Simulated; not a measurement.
# Be2, PBE: a self-consistent calculation at fixed positions

Program: an electronic-structure code (development build), plane waves with its own PAW datasets. The cell is a known structure type with other elements put in, then strained and with its atoms displaced. It was generated, and needn't be a real material.

## Input

Lengths are in Å, energies in eV and positions fractional. Keys for the starting density, mixing and convergence are left out.

```yaml
crystal:
  lattice:
    - [2.121119, -0.029986, -0.004905]
    - [-1.086528, 1.939865, 0.036479]
    - [-0.007879, 0.063113, 3.660897]
  atoms:
    - { symbol: Be, position: [0.251134, 0.544792, 0.254654] }
    - { symbol: Be, position: [0.886656, 0.392453, 0.749192] }
kpoints:
  mp_grid: { grid: [9, 9, 5], shift: [0.0, 0.0, 0.0] }
magnetization:
  spin_polarized: false
scf:
  occupations: { method: tetrahedron }
  lower_state_search: "off"
hamiltonian:
  pseudopotentials: { kind: paw }
  xc: pbe
basis:
  ecutwfc: 420
```

## Result

- Free energy: -184.7244 eV per cell, -92.3622 eV per atom (its zero depends on the PAW datasets)
- Valence electrons: 4
- k-points at the start of the run: 203
- Spin: not polarised

Electrons near each atom are the smooth valence density's integral over a sphere (radii in Å: Be 1.31). The spheres may overlap, only waves up to 11 Å⁻¹ are summed, and the values aren't ionic charges.

| Atom | Electrons |
|---|---|
| Be 1 | 2.55 |
| Be 2 | 2.55 |

Long-wave Fourier components of the smooth valence density, as its integral over the cell times exp(-iG·r), in electrons:

| h k l | d, Å | Re | Im |
|---|---|---|---|
| 0 0 1 | 3.659 | -0.03 | 0.00 |
| 0 1 0 | 1.923 | -0.10 | -0.02 |
| 1 -1 0 | 1.879 | -0.03 | 0.02 |
| 0 0 2 | 1.830 | 0.05 | 0.00 |
| 0 1 1 | 1.728 | -0.06 | -0.01 |
| 1 -1 -1 | 1.685 | 0.08 | -0.05 |
| 0 1 -1 | 1.679 | 0.06 | 0.01 |
| 1 -1 1 | 1.658 | -0.07 | 0.05 |
| 1 0 1 | 1.650 | 0.11 | -0.05 |
| 1 0 -1 | 1.632 | -0.12 | 0.05 |
| 0 1 2 | 1.349 | -0.08 | -0.01 |
| 1 -1 -2 | 1.324 | -0.06 | 0.04 |
| 1 0 2 | 1.305 | 0.04 | -0.02 |
| 0 1 -2 | 1.303 | -0.07 | -0.02 |

This state isn't known to be the ground state.
